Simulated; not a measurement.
# Sc2Au2Si2, r2SCAN: a self-consistent calculation at fixed positions

Program: an electronic-structure code (development build), plane waves with its own PAW datasets. The cell is strained, with displaced atoms. It was generated, and needn't be a real material.

## Input

Lengths are in Å, energies in eV and positions fractional. Keys for the starting density, mixing and convergence are left out.

```yaml
crystal:
  lattice:
    - [4.402059, -0.116024, -0.05452]
    - [-2.301509, 3.786573, -0.09116]
    - [-0.088058, -0.220855, 6.852922]
  atoms:
    - { symbol: Sc, position: [0.007427, 0.985171, 0.494108] }
    - { symbol: Au, position: [0.692502, 0.337622, 0.213007] }
    - { symbol: Au, position: [0.666054, 0.344709, 0.771314] }
    - { symbol: Sc, position: [0.020715, 0.022057, 0.993099] }
    - { symbol: Si, position: [0.350884, 0.673537, 0.293599] }
    - { symbol: Si, position: [0.332318, 0.655463, 0.724028] }
kpoints:
  mp_grid: { grid: [5, 5, 3], shift: [0.0, 0.5, 0.0] }
magnetization:
  spin_polarized: false
scf:
  occupations: { method: fermi_dirac }
  lower_state_search: "off"
hamiltonian:
  pseudopotentials: { kind: paw }
  xc: r2scan
basis:
  ecutwfc: 500
```

## Result

- Free energy: -31890.6838 eV per cell, -5315.1140 eV per atom (its zero depends on the PAW datasets)
- Energy extrapolated to zero smearing: -31890.6574 eV per cell
- Valence electrons: 68
- k-points at the start of the run: 38
- Spin: not polarised

Electrons near each atom are the smooth valence density's integral over a sphere (radii in Å: Sc 1.40, Au 1.40, Si 1.40). The spheres may overlap, only waves up to 11 Å⁻¹ are summed, and the values aren't ionic charges.

| Atom | Electrons |
|---|---|
| Sc 1 | 9.46 |
| Au 2 | 18.05 |
| Au 3 | 18.08 |
| Sc 4 | 9.43 |
| Si 5 | 3.39 |
| Si 6 | 3.40 |

Long-wave Fourier components of the smooth valence density, as the integral over the cell of the density times exp(-iG·r), in electrons:

| h k l | d, Å | Re | Im |
|---|---|---|---|
| 0 0 1 | 6.840 | 4.88 | 0.43 |
| 1 -1 0 | 3.878 | -1.35 | -21.5 |
| 0 1 0 | 3.719 | -2.07 | -20.5 |
| 1 0 0 | 3.697 | 0.96 | 20.5 |
| 0 0 2 | 3.420 | -12.9 | -0.96 |
| 1 -1 1 | 3.387 | -0.69 | -1.31 |
| 1 -1 -1 | 3.360 | -3.76 | -5.64 |
| 0 1 -1 | 3.360 | -2.25 | -5.39 |
| 1 0 -1 | 3.331 | -2.44 | 5.99 |
| 0 1 1 | 3.182 | -2.15 | -6.48 |
| 1 0 1 | 3.179 | -0.75 | 2.22 |
| 0 1 -2 | 2.603 | 23.5 | 12.9 |
| 1 0 -2 | 2.583 | 17.4 | -17.8 |
| 1 -1 2 | 2.577 | 19.7 | 16.6 |

This state isn't known to be the ground state.
